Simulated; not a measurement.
# F6Sn2, r2SCAN: a self-consistent calculation at fixed positions

Program: an electronic-structure code (development build), plane waves with its own PAW datasets. The cell is a known structure type with other elements put in, at an estimated volume. It was generated, and needn't be a real material.

## Input

Lengths are in Å, energies in eV and positions fractional. Keys for the starting density, mixing and convergence are left out.

```yaml
crystal:
  lattice:
    - [2.665793, 4.617289, 0.0]
    - [-2.665793, 4.617289, 0.0]
    - [0.0, 0.0, 4.259788]
  atoms:
    - { symbol: F, position: [0.849, 0.849, 0.25] }
    - { symbol: F, position: [0.151, 0.698, 0.75] }
    - { symbol: F, position: [0.302, 0.849, 0.25] }
    - { symbol: F, position: [0.151, 0.151, 0.75] }
    - { symbol: F, position: [0.849, 0.302, 0.25] }
    - { symbol: F, position: [0.698, 0.151, 0.75] }
    - { symbol: Sn, position: [0.3333, 0.3334, 0.25] }
    - { symbol: Sn, position: [0.6666, 0.6667, 0.75] }
kpoints:
  mp_grid: { grid: [4, 4, 4], shift: [0.0, 0.0, 0.5] }
magnetization:
  spin_polarized: false
scf:
  occupations: { method: fermi_dirac, width: 0.0322 }
  lower_state_search: "off"
hamiltonian:
  pseudopotentials: { kind: paw }
  xc: r2scan
total_charge: -1
basis:
  ecutwfc: 500
```

## Result

- Free energy: -16925.2243 eV per cell, -2115.6530 eV per atom (its zero depends on the PAW datasets)
- Energy extrapolated to zero smearing: -16925.2188 eV per cell
- Valence electrons: 71
- k-points at the start of the run: 14
- Spin: not polarised

Electrons near each atom are the smooth valence density's integral over a sphere (radii in Å: F 0.96, Sn 1.40). The spheres may overlap, only waves up to 11 Å⁻¹ are summed, and the values aren't ionic charges.

| Atom | Electrons |
|---|---|
| F 1 | 6.66 |
| F 2 | 6.66 |
| F 3 | 6.66 |
| F 4 | 6.66 |
| F 5 | 6.66 |
| F 6 | 6.66 |
| Sn 7 | 11.75 |
| Sn 8 | 11.75 |

Long-wave Fourier components of the smooth valence density, as its integral over the cell times exp(-iG·r), in electrons:

| h k l | d, Å | Re | Im |
|---|---|---|---|
| 1 1 0 | 4.617 | 0.38 | 0.00 |
| 0 1 0 | 4.617 | 0.37 | 0.00 |
| 1 0 0 | 4.617 | 0.37 | 0.00 |
| 1 1 1 | 3.131 | 6.69 | 0.00 |
| 1 1 -1 | 3.131 | -6.69 | 0.00 |
| 0 1 1 | 3.131 | -6.69 | 0.00 |
| 0 1 -1 | 3.131 | 6.69 | 0.00 |
| 1 0 1 | 3.131 | -6.69 | 0.00 |
| 1 0 -1 | 3.131 | 6.69 | 0.00 |
| 1 2 0 | 2.666 | 5.21 | 0.00 |
| 2 1 0 | 2.666 | 5.21 | 0.00 |
| 1 -1 0 | 2.666 | 5.21 | 0.01 |
| 2 2 0 | 2.309 | -19.5 | 0.00 |
| 0 2 0 | 2.309 | -19.5 | 0.00 |

This state isn't known to be the ground state.
